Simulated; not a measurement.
# TiS2Li, PBE0: a self-consistent calculation at fixed positions

Program: an electronic-structure code (development build), plane waves with its own PAW datasets. The cell is strained, with displaced atoms. It was generated, and needn't be a real material.

## Input

Lengths are in Å, energies in eV and positions fractional. Keys for the starting density, mixing and convergence are left out.

```yaml
crystal:
  lattice:
    - [3.330055, 0.006187, 0.003028]
    - [-1.659669, 2.878618, -0.009151]
    - [0.005064, -0.014747, 5.586651]
  atoms:
    - { symbol: Ti, position: [0.980881, 0.985549, 5.3e-05], spin: 1.0 }
    - { symbol: S, position: [0.290213, 0.614557, 0.236804] }
    - { symbol: S, position: [0.656171, 0.350984, 0.738615] }
    - { symbol: Li, position: [0.070428, 0.04499, 0.497521] }
kpoints:
  mp_grid: { grid: [6, 6, 3], shift: [0, 0, 0] }
magnetization:
  spin_polarized: true
scf:
  occupations: { method: gaussian, width: 0.0106 }
hamiltonian:
  pseudopotentials: { kind: paw }
  xc: pbe0
basis:
  ecutwfc: 420
```

## Result

- Free energy: -4514.9310 eV per cell, -1128.7327 eV per atom (its zero depends on the PAW datasets)
- Energy extrapolated to zero smearing: -4514.9310 eV per cell
- Valence electrons: 27
- k-points at the start of the run: 56
- Spin: collinear
- Total spin moment of the cell: about 1.0 μB

Electrons near each atom are the smooth valence density's integral over a sphere (radii in Å: Ti 1.40, S 1.32, Li 1.40). The spheres may overlap, only waves up to 11 Å⁻¹ are summed, and the values aren't ionic charges. The spin moments are the program's own, from other spheres that don't overlap.

| Atom | Electrons | Spin moment, μB |
|---|---|---|
| Ti 1 | 11.39 | 0.65 |
| S 2 | 5.72 | 0.01 |
| S 3 | 5.64 | 0.00 |
| Li 4 | 3.53 | 0.01 |

Long-wave Fourier components of the smooth valence density, as its integral over the cell times exp(-iG·r), in electrons:

| h k l | d, Å | Re | Im |
|---|---|---|---|
| 0 0 1 | 5.587 | 7.63 | -0.02 |
| 1 0 0 | 2.888 | 6.68 | -0.32 |
| 0 1 0 | 2.882 | 5.43 | -0.26 |
| 1 -1 0 | 2.879 | 6.92 | -0.21 |
| 0 0 2 | 2.793 | 3.91 | -0.69 |
| 1 0 -1 | 2.567 | 8.32 | 1.89 |
| 0 1 -1 | 2.567 | 1.77 | 1.00 |
| 1 0 1 | 2.564 | 1.26 | 0.60 |
| 1 -1 1 | 2.563 | 8.19 | 0.94 |
| 0 1 1 | 2.555 | 7.39 | 1.57 |
| 1 -1 -1 | 2.555 | 1.05 | 0.56 |
| 0 1 -2 | 2.011 | 7.24 | -0.07 |
| 1 -1 2 | 2.009 | 6.96 | 0.09 |
| 1 0 -2 | 2.009 | 6.82 | -0.09 |

This state isn't known to be the ground state. A hybrid can settle in a wrong state on a partly filled d or f shell, so these values are doubtful.
